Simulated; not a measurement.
# Sc2Cl2Si2, a composed functional: a self-consistent calculation at fixed positions

Program: an electronic-structure code (development build), plane waves with its own PAW datasets. The cell is a known structure type with other elements put in, at an estimated volume. It was generated, and needn't be a real material.

## Input

Lengths are in Å, energies in eV and positions fractional. Keys for the starting density, mixing and convergence are left out.

```yaml
crystal:
  lattice:
    - [4.35246, 0.0, 0.0]
    - [-2.17623, 3.769342, 0.0]
    - [0.0, 0.0, 7.029864]
  atoms:
    - { symbol: Sc, position: [0.0, 0.0, 0.5] }
    - { symbol: Cl, position: [0.6667, 0.3333, 0.2158] }
    - { symbol: Cl, position: [0.6666, 0.3333, 0.7842] }
    - { symbol: Sc, position: [0.0, 0.0, 0.0] }
    - { symbol: Si, position: [0.3333, 0.6667, 0.297] }
    - { symbol: Si, position: [0.3334, 0.6667, 0.703] }
kpoints:
  mp_grid: { grid: [5, 5, 3], shift: [0.0, 0.0, 0.5] }
magnetization:
  spin_polarized: false
scf:
  occupations: { method: fermi_dirac }
  lower_state_search: "off"
hamiltonian:
  pseudopotentials: { kind: paw }
  xc: { exchange: b88, correlation: pbe }
basis:
  ecutwfc: 420
```

## Result

- Free energy: -7725.3032 eV per cell, -1287.5505 eV per atom (its zero depends on the PAW datasets)
- Energy extrapolated to zero smearing: -7725.2092 eV per cell
- Valence electrons: 44
- k-points at the start of the run: 24
- Spin: not polarised

Electrons near each atom are the smooth valence density's integral over a sphere (radii in Å: Sc 1.40, Cl 1.28, Si 1.40). The spheres may overlap, only waves up to 11 Å⁻¹ are summed, and the values aren't ionic charges.

| Atom | Electrons |
|---|---|
| Sc 1 | 9.53 |
| Cl 2 | 6.28 |
| Cl 3 | 6.28 |
| Sc 4 | 9.33 |
| Si 5 | 3.21 |
| Si 6 | 3.21 |

Long-wave Fourier components of the smooth valence density, as its integral over the cell times exp(-iG·r), in electrons:

| h k l | d, Å | Re | Im |
|---|---|---|---|
| 0 0 1 | 7.030 | 0.71 | 0.00 |
| 0 1 0 | 3.769 | 8.66 | -4.54 |
| 1 0 0 | 3.769 | 8.66 | 4.54 |
| 1 -1 0 | 3.769 | 8.66 | -4.54 |
| 0 0 2 | 3.515 | 3.96 | 0.00 |
| 0 1 1 | 3.322 | -0.51 | -2.20 |
| 0 1 -1 | 3.322 | -0.51 | -2.20 |
| 1 0 1 | 3.322 | -0.50 | 2.19 |
| 1 0 -1 | 3.322 | -0.51 | 2.20 |
| 1 -1 1 | 3.322 | -0.50 | -2.19 |
| 1 -1 -1 | 3.322 | -0.51 | -2.20 |
| 0 1 2 | 2.571 | 13.8 | 3.46 |
| 0 1 -2 | 2.571 | 13.8 | 3.46 |
| 1 0 2 | 2.571 | 13.8 | -3.46 |

This state isn't known to be the ground state.
